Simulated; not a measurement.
# CrCo, PBE: a self-consistent calculation at fixed positions

Program: an electronic-structure code (development build), plane waves with its own PAW datasets. The cell is a known structure type with other elements put in, at an estimated volume. It was generated, and needn't be a real material.

## Input

Lengths are in Å, energies in eV and positions fractional. Keys for the starting density, mixing and convergence are left out.

```yaml
crystal:
  lattice:
    - [2.60735519, 0.0, 0.0]
    - [-1.3036776, 2.25803583, 0.0]
    - [0.0, 0.0, 4.22391541]
  atoms:
    - { symbol: Cr, position: [0.333333333, 0.666666667, 0.25], spin: 2.26, spin_axis: [0.21699, 0.31897, -0.92259] }
    - { symbol: Co, position: [0.666666667, 0.333333333, 0.75], spin: 2.26, spin_axis: [-0.91555, -0.31153, -0.25439] }
kpoints:
  mp_grid: { grid: [8, 8, 4], shift: [0.0, 0.0, 0.0] }
magnetization:
  noncollinear: true
  spin_orbit: false
scf:
  occupations: { method: fermi_dirac, width: 0.0538 }
hamiltonian:
  pseudopotentials: { kind: paw }
  xc: pbe
basis:
  ecutwfc: 420
```

## Result

The moments were held by a constraint that the input above leaves out: spin_locking {"lock_directions": true}.

- Free energy: -8503.4365 eV per cell, -4251.7182 eV per atom (its zero depends on the PAW datasets)
- Energy extrapolated to zero smearing: -8503.4260 eV per cell
- Valence electrons: 31
- k-points at the start of the run: 30
- Spin: spinor wavefunctions
- Total spin moment of the cell: about (-0.5, -0.1, -0.1) μB

Electrons near each atom are the smooth valence density's integral over a sphere (radii in Å: Cr 1.40, Co 1.39). The spheres may overlap, only waves up to 11 Å⁻¹ are summed, and the values aren't ionic charges. The spin moments are the program's own, under a smooth weight round each atom that overlaps its neighbours', so an atom can show some of a neighbour's spin and they needn't add up to the total.

| Atom | Electrons | Spin moment (x, y, z), μB |
|---|---|---|
| Cr 1 | 13.66 | 0.01, 0.01, -0.01 |
| Co 2 | 16.84 | -0.47, -0.16, -0.13 |

Long-wave Fourier components of the smooth valence density, as its integral over the cell times exp(-iG·r), in electrons:

| h k l | d, Å | Re | Im |
|---|---|---|---|
| 0 0 1 | 4.224 | 0.00 | 3.20 |
| 1 -1 0 | 2.258 | -8.94 | -2.70 |
| 0 1 0 | 2.258 | -8.94 | -2.70 |
| 1 0 0 | 2.258 | -8.94 | 2.70 |
| 0 0 2 | 2.112 | -16.9 | 0.00 |
| 1 0 1 | 1.991 | -13.8 | -1.49 |
| 1 0 -1 | 1.991 | 13.8 | 1.49 |
| 1 -1 1 | 1.991 | 13.8 | -1.49 |
| 1 -1 -1 | 1.991 | -13.8 | 1.49 |
| 0 1 1 | 1.991 | 13.8 | -1.49 |
| 0 1 -1 | 1.991 | -13.8 | 1.49 |
| 0 1 2 | 1.542 | 6.00 | 2.27 |
| 0 1 -2 | 1.542 | 6.00 | 2.27 |
| 1 0 2 | 1.542 | 6.00 | -2.27 |
